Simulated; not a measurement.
# O6Bi2Ag2, LDA: a self-consistent calculation at fixed positions

Program: an electronic-structure code (development build), plane waves with its own PAW datasets. The cell is strained, with displaced atoms. It was generated, and needn't be a real material.

## Input

Lengths are in Å, energies in eV and positions fractional. Keys for the starting density, mixing and convergence are left out.

```yaml
crystal:
  lattice:
    - [5.695813, 0.070085, 0.021753]
    - [-2.787211, 4.842436, -0.146801]
    - [-0.019745, -3.401135, 5.465493]
  atoms:
    - { symbol: O, position: [0.524816, 0.469511, 0.767329] }
    - { symbol: O, position: [0.284281, 0.843795, 0.791279] }
    - { symbol: O, position: [0.928377, 0.231685, 0.780797] }
    - { symbol: O, position: [0.447681, 0.508893, 0.222456] }
    - { symbol: O, position: [0.706642, 0.175579, 0.214492] }
    - { symbol: O, position: [0.062718, 0.750576, 0.224484] }
    - { symbol: Bi, position: [0.33663, 0.665492, 0.999312] }
    - { symbol: Bi, position: [0.649532, 0.322305, 0.98022] }
    - { symbol: Ag, position: [0.116396, 0.254428, 0.392733] }
    - { symbol: Ag, position: [0.878943, 0.74981, 0.610838] }
kpoints:
  mp_grid: { grid: [4, 5, 4], shift: [0.0, 0.5, 0.0] }
magnetization:
  spin_polarized: false
scf:
  occupations: { method: methfessel_paxton, width: 0.016 }
  lower_state_search: "off"
hamiltonian:
  pseudopotentials: { kind: paw }
  xc: lda
basis:
  ecutwfc: 420
```

## Result

- Free energy: -42409.2882 eV per cell, -4240.9288 eV per atom (its zero depends on the PAW datasets)
- Energy extrapolated to zero smearing: -42409.2881 eV per cell
- Valence electrons: 104
- k-points at the start of the run: 42
- Spin: not polarised

Electrons near each atom are the smooth valence density's integral over a sphere (radii in Å: O 0.95, Bi 1.40, Ag 1.40). The spheres may overlap, only waves up to 11 Å⁻¹ are summed, and the values aren't ionic charges.

| Atom | Electrons |
|---|---|
| O 1 | 5.59 |
| O 2 | 5.62 |
| O 3 | 5.60 |
| O 4 | 5.54 |
| O 5 | 5.57 |
| O 6 | 5.55 |
| Bi 7 | 13.10 |
| Bi 8 | 13.13 |
| Ag 9 | 17.84 |
| Ag 10 | 17.87 |

Long-wave Fourier components of the smooth valence density, as its integral over the cell times exp(-iG·r), in electrons:

| h k l | d, Å | Re | Im |
|---|---|---|---|
| 0 0 1 | 5.369 | 3.87 | 1.69 |
| 0 1 -1 | 4.736 | 5.96 | -1.05 |
| 1 0 0 | 4.722 | 7.95 | -0.90 |
| 1 -1 0 | 4.611 | 6.77 | -0.08 |
| 1 0 -1 | 4.270 | -18.1 | -0.07 |
| 1 -1 1 | 4.229 | -14.7 | 0.13 |
| 0 1 0 | 4.068 | -14.3 | -1.34 |
| 0 1 -2 | 3.192 | -30.9 | 0.31 |
| 1 0 1 | 3.097 | -32.9 | -1.47 |
| 1 -1 -1 | 3.049 | -32.2 | -1.06 |
| 1 1 -1 | 2.852 | 27.9 | -0.06 |
| 2 -1 0 | 2.847 | 25.4 | 0.99 |
| 1 -2 1 | 2.791 | 27.3 | 0.18 |
| 1 -1 2 | 2.730 | -17.4 | -0.85 |

This state isn't known to be the ground state.
